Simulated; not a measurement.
# O8B4Lu4, PBE: a self-consistent calculation at fixed positions

Program: an electronic-structure code (development build), plane waves with its own PAW datasets. The cell is a known structure type with other elements put in, at an estimated volume. It was generated, and needn't be a real material.

## Input

Lengths are in Å, energies in eV and positions fractional. Keys for the starting density, mixing and convergence are left out.

```yaml
crystal:
  lattice:
    - [6.579446, 0.0, 0.0]
    - [0.0, 4.900211, 0.0]
    - [-3.085397, 0.0, 6.58064]
  atoms:
    - { symbol: O, position: [0.0846, 0.355, 0.2592] }
    - { symbol: O, position: [0.9154, 0.855, 0.2408] }
    - { symbol: O, position: [0.9154, 0.645, 0.7408] }
    - { symbol: O, position: [0.0846, 0.145, 0.7592] }
    - { symbol: B, position: [0.1233, 0.6735, 0.272] }
    - { symbol: B, position: [0.8767, 0.1735, 0.228] }
    - { symbol: B, position: [0.8767, 0.3265, 0.728] }
    - { symbol: B, position: [0.1233, 0.8265, 0.772] }
    - { symbol: O, position: [0.3548, 0.7741, 0.3169] }
    - { symbol: O, position: [0.6452, 0.2741, 0.1831] }
    - { symbol: O, position: [0.6452, 0.2259, 0.6831] }
    - { symbol: O, position: [0.3548, 0.7259, 0.8169] }
    - { symbol: Lu, position: [0.4322, 0.2131, 0.3437] }
    - { symbol: Lu, position: [0.5678, 0.7131, 0.1563] }
    - { symbol: Lu, position: [0.5678, 0.7869, 0.6563] }
    - { symbol: Lu, position: [0.4322, 0.2869, 0.8437] }
kpoints:
  mp_grid: { grid: [3, 4, 3], shift: [0.5, 0.5, 0.5] }
magnetization:
  spin_polarized: false
scf:
  occupations: { method: fermi_dirac }
  lower_state_search: "off"
hamiltonian:
  pseudopotentials: { kind: paw }
  xc: pbe
basis:
  ecutwfc: 420
```

## Result

- Free energy: -64096.3224 eV per cell, -4006.0202 eV per atom (its zero depends on the PAW datasets)
- Energy extrapolated to zero smearing: -64096.1751 eV per cell
- Valence electrons: 160
- k-points at the start of the run: 10
- Spin: not polarised

Electrons near each atom are the smooth valence density's integral over a sphere (radii in Å: O 0.95, B 1.15, Lu 1.40). The spheres may overlap, only waves up to 11 Å⁻¹ are summed, and the values aren't ionic charges.

| Atom | Electrons |
|---|---|
| O 1 | 5.78 |
| O 2 | 5.78 |
| O 3 | 5.78 |
| O 4 | 5.78 |
| B 5 | 3.60 |
| B 6 | 3.60 |
| B 7 | 3.60 |
| B 8 | 3.60 |
| O 9 | 5.84 |
| O 10 | 5.84 |
| O 11 | 5.84 |
| O 12 | 5.84 |
| Lu 13 | 23.26 |
| Lu 14 | 23.26 |
| Lu 15 | 23.26 |
| Lu 16 | 23.26 |

Long-wave Fourier components of the smooth valence density, as its integral over the cell times exp(-iG·r), in electrons:

| h k l | d, Å | Re | Im |
|---|---|---|---|
| 1 0 0 | 5.957 | -69.0 | 0.00 |
| 0 1 1 | 3.930 | -10.2 | 0.00 |
| 0 1 -1 | 3.930 | -10.2 | 0.00 |
| 1 1 0 | 3.784 | -19.5 | 0.00 |
| 1 -1 0 | 3.784 | 19.5 | 0.00 |
| 1 1 -1 | 3.746 | 10.7 | 0.00 |
| 1 -1 -1 | 3.746 | 10.7 | 0.00 |
| 1 0 -2 | 3.598 | -28.8 | 0.00 |
| 0 0 2 | 3.290 | -63.3 | 0.00 |
| 2 0 0 | 2.979 | 49.4 | 0.00 |
| 1 1 1 | 2.954 | 9.11 | 0.00 |
| 1 -1 1 | 2.954 | 9.11 | 0.00 |
| 2 0 -2 | 2.906 | 33.8 | 0.00 |
| 1 1 -2 | 2.900 | 52.5 | 0.00 |

This state isn't known to be the ground state.
